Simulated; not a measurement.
# Na6Tl2O6N2, PBE: a self-consistent calculation at fixed positions

Program: an electronic-structure code (development build), plane waves with its own PAW datasets. The cell is a known structure type with other elements put in, then strained and with its atoms displaced. It was generated, and needn't be a real material.

## Input

Lengths are in Å, energies in eV and positions fractional. Keys for the starting density, mixing and convergence are left out.

```yaml
crystal:
  lattice:
    - [7.936596, -0.057972, -0.128529]
    - [-0.05, 6.728644, -0.116106]
    - [-0.100013, -0.104752, 6.015829]
  atoms:
    - { symbol: Na, position: [0.241032, 0.326071, 0.987458] }
    - { symbol: Na, position: [0.247375, 0.679208, 0.474976] }
    - { symbol: Na, position: [0.754078, 0.318852, 0.003543] }
    - { symbol: Na, position: [0.746715, 0.672132, 0.481362] }
    - { symbol: Tl, position: [0.004562, 0.834592, 0.991356] }
    - { symbol: Tl, position: [0.487911, 0.166088, 0.494924] }
    - { symbol: O, position: [0.216103, 0.691752, 0.902371] }
    - { symbol: O, position: [0.297352, 0.310958, 0.391708] }
    - { symbol: O, position: [0.801462, 0.683472, 0.888614] }
    - { symbol: O, position: [0.70739, 0.320491, 0.398829] }
    - { symbol: Na, position: [0.498706, 0.828284, 0.985362] }
    - { symbol: Na, position: [0.003691, 0.163555, 0.481593] }
    - { symbol: "N", position: [0.504406, 0.173555, 0.82527] }
    - { symbol: "N", position: [0.997724, 0.822321, 0.327179] }
    - { symbol: O, position: [0.997056, 0.097211, 0.913761] }
    - { symbol: O, position: [0.499149, 0.902215, 0.395005] }
kpoints:
  mp_grid: { grid: [3, 3, 3], shift: [0.5, 0.0, 0.0] }
magnetization:
  spin_polarized: false
scf:
  occupations: { method: gaussian, width: 0.0186 }
  lower_state_search: "off"
hamiltonian:
  pseudopotentials: { kind: paw }
  xc: pbe
basis:
  ecutwfc: 420
```

## Result

- Free energy: -35963.7704 eV per cell, -2247.7357 eV per atom (its zero depends on the PAW datasets)
- Energy extrapolated to zero smearing: -35963.7678 eV per cell
- Valence electrons: 126
- k-points at the start of the run: 14
- Spin: not polarised

Electrons near each atom are the smooth valence density's integral over a sphere (radii in Å: Na 1.40, Tl 1.40, O 0.95, N 1.02). The spheres may overlap, only waves up to 11 Å⁻¹ are summed, and the values aren't ionic charges.

| Atom | Electrons |
|---|---|
| Na 1 | 8.24 |
| Na 2 | 8.25 |
| Na 3 | 8.26 |
| Na 4 | 8.27 |
| Tl 5 | 12.11 |
| Tl 6 | 12.12 |
| O 7 | 5.52 |
| O 8 | 5.59 |
| O 9 | 5.54 |
| O 10 | 5.48 |
| Na 11 | 8.22 |
| Na 12 | 8.21 |
| N 13 | 4.53 |
| N 14 | 4.53 |
| O 15 | 5.64 |
| O 16 | 5.62 |

Long-wave Fourier components of the smooth valence density, as its integral over the cell times exp(-iG·r), in electrons:

| h k l | d, Å | Re | Im |
|---|---|---|---|
| 1 0 0 | 7.933 | 0.51 | -1.26 |
| 0 1 0 | 6.725 | 9.38 | 0.28 |
| 0 0 1 | 6.011 | 0.47 | -2.27 |
| 1 -1 0 | 5.170 | -0.02 | -11.3 |
| 1 1 0 | 5.091 | 0.31 | 9.20 |
| 1 0 -1 | 4.869 | 14.6 | -1.29 |
| 1 0 1 | 4.716 | 14.1 | 1.42 |
| 0 1 -1 | 4.562 | 1.98 | 8.92 |
| 0 1 1 | 4.405 | -1.30 | 9.63 |
| 1 1 -1 | 3.980 | 6.95 | 1.07 |
| 2 0 0 | 3.966 | 3.11 | 1.00 |
| 1 -1 1 | 3.930 | 3.45 | 2.68 |
| 1 -1 -1 | 3.909 | 2.85 | 1.86 |
| 1 1 1 | 3.796 | 5.36 | -0.84 |

This state isn't known to be the ground state.
